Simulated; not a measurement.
# Cd3As2, HSE06 with spin-orbit coupling: a self-consistent calculation at fixed positions

Program: an electronic-structure code (development build), plane waves with its own PAW datasets. The cell is a known structure type with other elements put in, at an estimated volume. It was generated, and needn't be a real material.

## Input

Lengths are in Å, energies in eV and positions fractional. Keys for the starting density, mixing and convergence are left out.

```yaml
crystal:
  lattice:
    - [2.33844, 4.050294, 0.0]
    - [-2.33844, 4.050294, 0.0]
    - [0.0, 0.0, 7.390436]
  atoms:
    - { symbol: Cd, position: [0.0, 0.0, 0.0] }
    - { symbol: As, position: [0.3333, 0.3333, 0.235] }
    - { symbol: As, position: [0.6666, 0.6667, 0.765] }
    - { symbol: Cd, position: [0.3333, 0.3333, 0.635] }
    - { symbol: Cd, position: [0.6666, 0.6667, 0.365] }
kpoints:
  mp_grid: { grid: [3, 3, 1], shift: [0, 0, 0] }
magnetization:
  noncollinear: true
  spin_orbit: true
scf:
  occupations: { method: gaussian, width: 0.0502 }
hamiltonian:
  pseudopotentials: { kind: paw_fr }
  xc: hse06
basis:
  ecutwfc: 420
```

## Result

The hybrid ran on the mesh above. Its free energy and density were then corrected to a 5×5×3 mesh, by adding the change that a PBE run showed between the two meshes.

- Free energy: -34484.6250 eV per cell, -6896.9250 eV per atom (its zero depends on the PAW datasets)
- Valence electrons: 90
- k-points at the start of the run: 4
- Spin: spinor wavefunctions, with every site's spin moment under 0.01 μB

Electrons near each atom are the smooth valence density's integral over a sphere (radii in Å: Cd 1.40, As 1.40). The spheres may overlap, only waves up to 11 Å⁻¹ are summed, and the values aren't ionic charges.

| Atom | Electrons |
|---|---|
| Cd 1 | 18.45 |
| As 2 | 13.88 |
| As 3 | 13.88 |
| Cd 4 | 18.58 |
| Cd 5 | 18.58 |

Long-wave Fourier components of the smooth valence density, as the integral over the cell of the density times exp(-iG·r), in electrons:

| h k l | d, Å | Re | Im |
|---|---|---|---|
| 0 0 1 | 7.390 | -3.36 | 0.00 |
| 0 1 0 | 4.050 | -11.9 | 0.00 |
| 1 1 0 | 4.050 | -11.9 | -0.01 |
| 1 0 0 | 4.050 | -11.9 | -0.01 |
| 0 0 2 | 3.695 | -11.0 | 0.00 |
| 0 1 1 | 3.552 | 23.7 | 0.00 |
| 0 1 -1 | 3.552 | 23.5 | 0.00 |
| 1 0 1 | 3.552 | 23.7 | 0.00 |
| 1 0 -1 | 3.552 | 23.5 | 0.00 |
| 1 1 1 | 3.552 | 23.5 | 0.00 |
| 1 1 -1 | 3.552 | 23.7 | 0.00 |
| 0 1 2 | 2.730 | -1.28 | 0.00 |
| 0 1 -2 | 2.730 | 47.9 | 0.00 |
| 1 1 2 | 2.730 | 47.9 | 0.01 |

This state isn't known to be the ground state.
